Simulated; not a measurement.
# Th2Pd4Ge4, PBE: a self-consistent calculation at fixed positions

Program: an electronic-structure code (development build), plane waves with its own PAW datasets. The cell is strained, with displaced atoms. It was generated, and needn't be a real material.

## Input

Lengths are in Å, energies in eV and positions fractional. Keys for the starting density, mixing and convergence are left out.

```yaml
crystal:
  lattice:
    - [-2.155774, 2.085733, 4.992371]
    - [4.269784, 0.015406, -0.024302]
    - [2.186585, 6.417439, -5.047388]
  atoms:
    - { symbol: Th, position: [0.020845, 0.041827, 0.980701] }
    - { symbol: Th, position: [0.488853, 0.98956, 0.533917] }
    - { symbol: Pd, position: [0.066134, 0.25891, 0.627925] }
    - { symbol: Pd, position: [0.611461, 0.286286, 0.095426] }
    - { symbol: Pd, position: [0.355331, 0.736893, 0.865869] }
    - { symbol: Pd, position: [0.895998, 0.77567, 0.395738] }
    - { symbol: Ge, position: [0.02292, 0.417003, 0.309585] }
    - { symbol: Ge, position: [0.501299, 0.398199, 0.822412] }
    - { symbol: Ge, position: [0.458099, 0.645169, 0.166396] }
    - { symbol: Ge, position: [0.914975, 0.666802, 0.65192] }
kpoints:
  mp_grid: { grid: [4, 5, 3], shift: [0.0, 0.5, 0.0] }
magnetization:
  spin_polarized: false
scf:
  occupations: { method: fermi_dirac }
  lower_state_search: "off"
hamiltonian:
  pseudopotentials: { kind: paw }
  xc: pbe
basis:
  ecutwfc: 420
```

## Result

- Free energy: -71541.4613 eV per cell, -7154.1461 eV per atom (its zero depends on the PAW datasets)
- Energy extrapolated to zero smearing: -71541.3870 eV per cell
- Valence electrons: 152
- k-points at the start of the run: 31
- Spin: not polarised

Electrons near each atom are the smooth valence density's integral over a sphere (radii in Å: Th 1.40, Pd 1.40, Ge 1.40). The spheres may overlap, only waves up to 11 Å⁻¹ are summed, and the values aren't ionic charges.

| Atom | Electrons |
|---|---|
| Th 1 | 8.53 |
| Th 2 | 8.55 |
| Pd 3 | 17.86 |
| Pd 4 | 17.87 |
| Pd 5 | 17.98 |
| Pd 6 | 17.94 |
| Ge 7 | 13.33 |
| Ge 8 | 14.05 |
| Ge 9 | 13.29 |
| Ge 10 | 14.02 |

Long-wave Fourier components of the smooth valence density, as its integral over the cell times exp(-iG·r), in electrons:

| h k l | d, Å | Re | Im |
|---|---|---|---|
| 0 0 1 | 7.860 | 0.18 | 7.18 |
| 1 0 0 | 5.210 | 3.64 | 0.72 |
| 1 0 -1 | 4.993 | -56.8 | -6.04 |
| 1 -1 -1 | 3.942 | -3.59 | -3.79 |
| 0 0 2 | 3.930 | -6.42 | -4.45 |
| 0 1 0 | 3.910 | -22.0 | 5.23 |
| 1 0 1 | 3.893 | -26.2 | -8.78 |
| 0 1 1 | 3.747 | -4.17 | -3.85 |
| 1 -1 0 | 3.740 | 2.89 | 0.52 |
| 1 0 -2 | 3.634 | -8.24 | 4.27 |
| 1 -1 -2 | 3.341 | 0.13 | -10.4 |
| 0 1 -1 | 3.297 | -5.70 | -9.02 |
| 0 1 2 | 3.023 | -0.20 | -1.17 |
| 1 -1 1 | 3.002 | -2.57 | 6.23 |

This state isn't known to be the ground state.
